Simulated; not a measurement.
# Ge2Lu2Au2, PBE: a self-consistent calculation at fixed positions

Program: an electronic-structure code (development build), plane waves with its own PAW datasets. The cell is a crystal's, with a point defect. It was generated, and needn't be a real material.

## Input

Lengths are in Å, energies in eV and positions fractional. Keys for the starting density, mixing and convergence are left out.

```yaml
crystal:
  lattice:
    - [4.33335, -0.019682, -0.003174]
    - [-2.18372, 3.794682, 0.000199]
    - [-0.005158, -0.002605, 7.073412]
  atoms:
    - { symbol: Ge, position: [0.336265, 0.672315, 0.259281] }
    - { symbol: Ge, position: [0.684935, 0.345222, 0.777633] }
    - { symbol: Lu, position: [0.971225, 0.01721, 0.976896] }
    - { symbol: Au, position: [0.989329, 0.021729, 0.488984] }
    - { symbol: Lu, position: [0.370511, 0.693914, 0.687648] }
    - { symbol: Au, position: [0.699726, 0.368327, 0.200666] }
kpoints:
  mp_grid: { grid: [5, 5, 3], shift: [0.0, 0.0, 0.5] }
magnetization:
  spin_polarized: false
scf:
  occupations: { method: fermi_dirac }
  lower_state_search: "off"
hamiltonian:
  pseudopotentials: { kind: paw }
  xc: pbe
basis:
  ecutwfc: 420
```

## Result

- Free energy: -64354.7459 eV per cell, -10725.7910 eV per atom (its zero depends on the PAW datasets)
- Energy extrapolated to zero smearing: -64354.6777 eV per cell
- Valence electrons: 116
- k-points at the start of the run: 38
- Spin: not polarised

Electrons near each atom are the smooth valence density's integral over a sphere (radii in Å: Ge 1.40, Lu 1.40, Au 1.40). The spheres may overlap, only waves up to 11 Å⁻¹ are summed, and the values aren't ionic charges.

| Atom | Electrons |
|---|---|
| Ge 1 | 13.09 |
| Ge 2 | 13.37 |
| Lu 3 | 23.01 |
| Au 4 | 17.86 |
| Lu 5 | 23.26 |
| Au 6 | 18.06 |

Long-wave Fourier components of the smooth valence density, as the integral over the cell of the density times exp(-iG·r), in electrons:

| h k l | d, Å | Re | Im |
|---|---|---|---|
| 0 0 1 | 7.073 | 3.46 | 6.85 |
| 0 1 0 | 3.785 | 5.62 | 4.53 |
| 1 -1 0 | 3.775 | 5.23 | 13.6 |
| 1 0 0 | 3.746 | 5.23 | 4.27 |
| 0 0 2 | 3.537 | -13.4 | -8.97 |
| 0 1 -1 | 3.338 | 11.5 | -14.9 |
| 0 1 1 | 3.336 | -2.86 | -8.33 |
| 1 -1 -1 | 3.332 | 14.2 | -9.04 |
| 1 -1 1 | 3.329 | -3.63 | -9.08 |
| 1 0 -1 | 3.313 | 2.88 | 18.1 |
| 1 0 1 | 3.308 | 13.4 | 8.40 |
| 0 1 -2 | 2.585 | 34.6 | -19.6 |
| 0 1 2 | 2.583 | 51.2 | 3.20 |
| 1 -1 -2 | 2.582 | 37.0 | -8.16 |

This state isn't known to be the ground state.
